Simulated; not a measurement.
# K2Zn2Ge2AuSc, r2SCAN: a self-consistent calculation at fixed positions

Program: an electronic-structure code (development build), plane waves with its own PAW datasets. The cell is a stack of two films. It was generated, and needn't be a real material.

## Input

Lengths are in Å, energies in eV and positions fractional. Keys for the starting density, mixing and convergence are left out.

```yaml
crystal:
  lattice:
    - [3.989619, -0.04759, 0.057079]
    - [-1.16397, 3.788883, 0.04765]
    - [0.225817, 0.272393, 15.380227]
  atoms:
    - { symbol: K, position: [0.462036, 0.266842, 0.099153] }
    - { symbol: K, position: [0.45577, 0.268697, 0.482248] }
    - { symbol: Zn, position: [0.805301, 0.944291, 0.680259] }
    - { symbol: Zn, position: [0.130837, 0.601212, 0.292606] }
    - { symbol: Ge, position: [0.787806, 0.929589, 0.289047] }
    - { symbol: Ge, position: [0.123201, 0.601814, 0.677132] }
    - { symbol: Au, position: [0.217566, 0.366105, 0.913591] }
    - { symbol: Sc, position: [0.725249, 0.86579, 0.8242] }
kpoints:
  mp_grid: { grid: [5, 5, 2], shift: [0.0, 0.5, 0.5] }
magnetization:
  spin_polarized: false
scf:
  occupations: { method: gaussian, width: 0.1019 }
  lower_state_search: "off"
hamiltonian:
  pseudopotentials: { kind: paw }
  xc: r2scan
basis:
  ecutwfc: 500
```

## Result

- Free energy: -33644.9397 eV per cell, -4205.6175 eV per atom (its zero depends on the PAW datasets)
- Energy extrapolated to zero smearing: -33644.9293 eV per cell
- Valence electrons: 100
- k-points at the start of the run: 25
- Spin: not polarised

Electrons near each atom are the smooth valence density's integral over a sphere (radii in Å: K 1.40, Zn 1.40, Ge 1.40, Au 1.40, Sc 1.40). The spheres may overlap, only waves up to 11 Å⁻¹ are summed, and the values aren't ionic charges.

| Atom | Electrons |
|---|---|
| K 1 | 7.83 |
| K 2 | 7.81 |
| Zn 3 | 11.76 |
| Zn 4 | 11.41 |
| Ge 5 | 12.98 |
| Ge 6 | 13.07 |
| Au 7 | 17.84 |
| Sc 8 | 9.51 |

Long-wave Fourier components of the smooth valence density, as its integral over the cell times exp(-iG·r), in electrons:

| h k l | d, Å | Re | Im |
|---|---|---|---|
| 0 0 1 | 15.368 | 1.61 | 11.4 |
| 0 0 2 | 7.684 | -23.9 | 10.6 |
| 0 0 3 | 5.123 | 19.7 | 16.9 |
| 0 0 4 | 3.842 | -3.35 | 6.11 |
| 1 0 0 | 3.798 | 10.1 | -4.47 |
| 0 1 0 | 3.773 | -3.34 | 3.29 |
| 1 0 1 | 3.720 | -2.24 | -3.27 |
| 0 1 1 | 3.694 | -8.24 | -14.2 |
| 1 0 -1 | 3.655 | -6.19 | -14.5 |
| 0 1 -1 | 3.635 | -3.22 | -9.94 |
| 1 0 2 | 3.457 | -14.9 | -14.9 |
| 0 1 2 | 3.435 | -7.20 | -32.0 |
| 1 0 -2 | 3.354 | -23.1 | -17.4 |
| 0 1 -2 | 3.341 | -12.8 | -26.0 |

This state isn't known to be the ground state.
